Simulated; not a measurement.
# Ce2K2S4, r2SCAN: a self-consistent calculation at fixed positions

Program: an electronic-structure code (development build), plane waves with its own PAW datasets. The cell is a slab in vacuum. It was generated, and needn't be a real material.

## Input

Lengths are in Å, energies in eV and positions fractional. Keys for the starting density, mixing and convergence are left out.

```yaml
crystal:
  lattice:
    - [4.039814, 0.0, 0.0]
    - [-2.040943, 3.433787, 0.0]
    - [0.0, 0.0, 29.33056844]
  atoms:
    - { symbol: Ce, position: [0.387043, 0.562643, 0.34329498] }
    - { symbol: Ce, position: [0.039233, 0.933781, 0.59047621] }
    - { symbol: K, position: [0.722024, 0.29815, 0.46562628] }
    - { symbol: K, position: [0.275682, 0.535785, 0.71019996] }
    - { symbol: S, position: [0.980695, 0.909533, 0.39284151] }
    - { symbol: S, position: [0.759924, 0.276791, 0.63554365] }
    - { symbol: S, position: [0.689393, 0.28204, 0.28980004] }
    - { symbol: S, position: [0.369347, 0.587833, 0.54324964] }
kpoints:
  mp_grid: { grid: [5, 5, 1], shift: [0.5, 0.5, 0.0] }
magnetization:
  spin_polarized: false
scf:
  occupations: { method: methfessel_paxton, width: 0.2026 }
  lower_state_search: standard
hamiltonian:
  pseudopotentials: { kind: paw }
  xc: r2scan
efield:
  axis: 3
  dipole_correction: true
  amplitude: 0.235
basis:
  ecutwfc: 500
```

## Result

- Free energy: -19900.8602 eV per cell, -2487.6075 eV per atom (its zero depends on the PAW datasets)
- Energy extrapolated to zero smearing: -19900.8640 eV per cell
- Valence electrons: 66
- k-points at the start of the run: 13
- Spin: not polarised

Electrons near each atom are the smooth valence density's integral over a sphere (radii in Å: Ce 1.40, K 1.40, S 1.32). The spheres may overlap, only waves up to 11 Å⁻¹ are summed, and the values aren't ionic charges.

| Atom | Electrons |
|---|---|
| Ce 1 | 9.39 |
| Ce 2 | 9.50 |
| K 3 | 7.86 |
| K 4 | 7.86 |
| S 5 | 5.52 |
| S 6 | 5.56 |
| S 7 | 5.33 |
| S 8 | 5.51 |

Long-wave Fourier components of the smooth valence density, as its integral over the cell times exp(-iG·r), in electrons:

| h k l | d, Å | Re | Im |
|---|---|---|---|
| 0 0 1 | 29.331 | -43.2 | -0.22 |
| 0 0 2 | 14.665 | 1.03 | -0.75 |
| 0 0 3 | 9.777 | 18.1 | 3.94 |
| 0 0 4 | 7.333 | -8.63 | -7.53 |
| 0 0 5 | 5.866 | -2.41 | 7.09 |
| 0 0 6 | 4.888 | -0.51 | -0.46 |
| 0 0 7 | 4.190 | 6.23 | -8.49 |
| 0 0 8 | 3.666 | -2.80 | 12.5 |
| 1 -1 0 | 3.491 | -0.79 | 4.25 |
| 1 0 0 | 3.473 | -0.67 | -0.55 |
| 1 -1 1 | 3.467 | -3.58 | -0.62 |
| 1 -1 -1 | 3.467 | 3.07 | 0.52 |
| 1 0 1 | 3.449 | 4.40 | 2.57 |
| 1 0 -1 | 3.449 | -6.94 | -6.36 |

This state isn't known to be the ground state.
